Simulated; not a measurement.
# MgCPt3, a composed functional: a self-consistent calculation at fixed positions

Program: an electronic-structure code (development build), plane waves with its own PAW datasets. The cell is a known structure type with other elements put in, then strained and with its atoms displaced. It was generated, and needn't be a real material.

## Input

Lengths are in Å, energies in eV and positions fractional. Keys for the starting density, mixing and convergence are left out.

```yaml
crystal:
  lattice:
    - [3.963651, -0.044582, -0.037829]
    - [-0.044582, 4.081572, -0.143108]
    - [-0.037829, -0.143108, 4.048711]
  atoms:
    - { symbol: Mg, position: [0.98749, 0.017994, 0.973803] }
    - { symbol: C, position: [0.470994, 0.517339, 0.509217] }
    - { symbol: Pt, position: [0.00884, 0.530537, 0.504967] }
    - { symbol: Pt, position: [0.510187, 0.005383, 0.482204] }
    - { symbol: Pt, position: [0.524744, 0.50762, 0.987877] }
kpoints:
  mp_grid: { grid: [5, 5, 5], shift: [0.0, 0.0, 0.5] }
magnetization:
  spin_polarized: false
scf:
  occupations: { method: fermi_dirac }
  lower_state_search: "off"
hamiltonian:
  pseudopotentials: { kind: paw }
  xc: { exchange: { b88: 0.47, rpw86: 0.53 }, correlation: lda }
basis:
  ecutwfc: 420
```

## Result

- Free energy: -40222.5906 eV per cell, -8044.5181 eV per atom (its zero depends on the PAW datasets)
- Energy extrapolated to zero smearing: -40222.5465 eV per cell
- Valence electrons: 68
- k-points at the start of the run: 63
- Spin: not polarised

Electrons near each atom are the smooth valence density's integral over a sphere (radii in Å: Mg 1.40, C 1.06, Pt 1.40). The spheres may overlap, only waves up to 11 Å⁻¹ are summed, and the values aren't ionic charges.

| Atom | Electrons |
|---|---|
| Mg 1 | 9.19 |
| C 2 | 4.59 |
| Pt 3 | 17.63 |
| Pt 4 | 17.44 |
| Pt 5 | 17.49 |

Long-wave Fourier components of the smooth valence density, as its integral over the cell times exp(-iG·r), in electrons:

| h k l | d, Å | Re | Im |
|---|---|---|---|
| 0 1 0 | 4.073 | -8.20 | 2.19 |
| 0 0 1 | 4.041 | -8.43 | 1.45 |
| 1 0 0 | 3.962 | -8.09 | 2.30 |
| 0 1 -1 | 2.976 | -1.71 | -0.87 |
| 1 -1 0 | 2.874 | -1.53 | -0.23 |
| 1 0 -1 | 2.858 | -1.29 | 0.82 |
| 1 1 0 | 2.808 | -1.11 | 1.44 |
| 1 0 1 | 2.801 | -1.40 | 4.18 |
| 0 1 1 | 2.772 | -1.48 | -3.33 |
| 1 -1 1 | 2.382 | 29.3 | 3.08 |
| 1 1 -1 | 2.377 | 28.9 | -7.37 |
| 1 -1 -1 | 2.304 | 28.3 | -1.73 |
| 1 1 1 | 2.241 | 27.2 | -2.22 |
| 0 2 0 | 2.037 | 26.3 | -5.12 |

This state isn't known to be the ground state.
